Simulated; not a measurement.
# Dy2Te6, a composed functional: a self-consistent calculation at fixed positions

Program: an electronic-structure code (development build), plane waves with its own PAW datasets. The cell is a known structure type with other elements put in, at an estimated volume. It was generated, and needn't be a real material.

## Input

Lengths are in Å, energies in eV and positions fractional. Keys for the starting density, mixing and convergence are left out.

```yaml
crystal:
  lattice:
    - [4.33169506, 0.0, 0.0]
    - [2.16584753, -12.82928442, 0.0]
    - [0.0, 0.0, -4.34438701]
  atoms:
    - { symbol: Dy, position: [0.16959, 0.66082, 0.75] }
    - { symbol: Dy, position: [0.83041, 0.33918, 0.25] }
    - { symbol: Te, position: [0.29533, 0.40934, 0.75] }
    - { symbol: Te, position: [0.70467, 0.59066, 0.25] }
    - { symbol: Te, position: [0.429, 0.142, 0.25] }
    - { symbol: Te, position: [0.571, 0.858, 0.75] }
    - { symbol: Te, position: [0.07094, 0.85812, 0.25] }
    - { symbol: Te, position: [0.92906, 0.14188, 0.75] }
kpoints:
  mp_grid: { grid: [4, 2, 4], shift: [0.5, 0.0, 0.0] }
magnetization:
  spin_polarized: false
scf:
  occupations: { method: fermi_dirac }
  lower_state_search: "off"
hamiltonian:
  pseudopotentials: { kind: paw }
  xc:
    exchange: { pbe: { weight: 1.0, kappa: 0.973, mu: 0.2788 } }
    correlation: { pbe: { weight: 1.0, beta: 0.0324 } }
basis:
  ecutwfc: 420
```

## Result

- Free energy: -63740.4678 eV per cell, -7967.5585 eV per atom (its zero depends on the PAW datasets)
- Energy extrapolated to zero smearing: -63739.7980 eV per cell
- Valence electrons: 136
- k-points at the start of the run: 12
- Spin: not polarised

Electrons near each atom are the smooth valence density's integral over a sphere (radii in Å: Dy 1.40, Te 1.40). The spheres may overlap, only waves up to 11 Å⁻¹ are summed, and the values aren't ionic charges.

| Atom | Electrons |
|---|---|
| Dy 1 | 17.84 |
| Dy 2 | 17.84 |
| Te 3 | 14.21 |
| Te 4 | 14.21 |
| Te 5 | 14.07 |
| Te 6 | 14.07 |
| Te 7 | 14.07 |
| Te 8 | 14.07 |

Long-wave Fourier components of the smooth valence density, as its integral over the cell times exp(-iG·r), in electrons:

| h k l | d, Å | Re | Im |
|---|---|---|---|
| 0 1 0 | 12.829 | -7.82 | 0.00 |
| 0 2 0 | 6.415 | -15.3 | 0.00 |
| 0 3 0 | 4.276 | -8.51 | 0.00 |
| 1 0 0 | 4.271 | 8.12 | 0.00 |
| 1 1 0 | 4.271 | 8.12 | 0.00 |
| 0 1 1 | 4.115 | -12.9 | 0.00 |
| 0 1 -1 | 4.115 | 12.9 | 0.00 |
| 1 2 0 | 3.864 | -12.1 | 0.00 |
| 1 -1 0 | 3.864 | -12.1 | 0.00 |
| 0 2 1 | 3.597 | 5.72 | 0.00 |
| 0 2 -1 | 3.597 | -5.72 | 0.00 |
| 1 3 0 | 3.310 | -4.69 | 0.00 |
| 1 -2 0 | 3.310 | -4.69 | 0.00 |
| 0 4 0 | 3.207 | -65.1 | 0.00 |

A later search on this cell and these settings reached a state 1.4 meV per atom lower, so the state above isn't the ground state.
